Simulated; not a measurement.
# BaHSnGa, PBE: a self-consistent calculation at fixed positions

Program: an electronic-structure code (development build), plane waves with its own PAW datasets. The cell is a crystal's, with a point defect. It was generated, and needn't be a real material.

## Input

Lengths are in Å, energies in eV and positions fractional. Keys for the starting density, mixing and convergence are left out.

```yaml
crystal:
  lattice:
    - [4.54595, 0.015567, 0.008895]
    - [-2.259493, 3.941803, -0.019053]
    - [0.010511, -0.01993, 5.384994]
  atoms:
    - { symbol: Ba, position: [0.67738, 0.339766, 0.590017] }
    - { symbol: H, position: [0.67823, 0.329891, 0.920595] }
    - { symbol: Sn, position: [0.323651, 0.679713, 0.452617] }
    - { symbol: Ga, position: [0.993328, 0.997479, 0.005995] }
kpoints:
  mp_grid: { grid: [5, 5, 4], shift: [0.5, 0.0, 0.5] }
magnetization:
  spin_polarized: false
scf:
  occupations: { method: fermi_dirac }
  lower_state_search: "off"
hamiltonian:
  pseudopotentials: { kind: paw }
  xc: pbe
basis:
  ecutwfc: 420
```

## Result

- Free energy: -15767.8213 eV per cell, -3941.9553 eV per atom (its zero depends on the PAW datasets)
- Energy extrapolated to zero smearing: -15767.7836 eV per cell
- Valence electrons: 38
- k-points at the start of the run: 50
- Spin: not polarised

Electrons near each atom are the smooth valence density's integral over a sphere (radii in Å: Ba 1.40, H 0.66, Sn 1.40, Ga 1.40). The spheres may overlap, only waves up to 11 Å⁻¹ are summed, and the values aren't ionic charges.

| Atom | Electrons |
|---|---|
| Ba 1 | 7.82 |
| H 2 | 0.69 |
| Sn 3 | 12.45 |
| Ga 4 | 11.56 |

Long-wave Fourier components of the smooth valence density, as the integral over the cell of the density times exp(-iG·r), in electrons:

| h k l | d, Å | Re | Im |
|---|---|---|---|
| 0 0 1 | 5.385 | -4.73 | 0.34 |
| 1 0 0 | 3.952 | 3.16 | -3.05 |
| 0 1 0 | 3.949 | 2.84 | 4.03 |
| 1 -1 0 | 3.928 | 0.92 | 2.96 |
| 0 1 -1 | 3.196 | 9.89 | -4.61 |
| 1 0 -1 | 3.186 | 18.4 | 5.74 |
| 1 0 1 | 3.185 | 9.68 | 5.17 |
| 1 -1 1 | 3.184 | 19.5 | -4.06 |
| 0 1 1 | 3.174 | 18.3 | -5.66 |
| 1 -1 -1 | 3.163 | 11.6 | -3.92 |
| 0 0 2 | 2.692 | 16.2 | 1.61 |
| 1 1 0 | 2.285 | 16.1 | 0.10 |
| 2 -1 0 | 2.273 | 15.8 | 1.49 |
| 1 -2 0 | 2.272 | 15.8 | 1.38 |

This state isn't known to be the ground state.
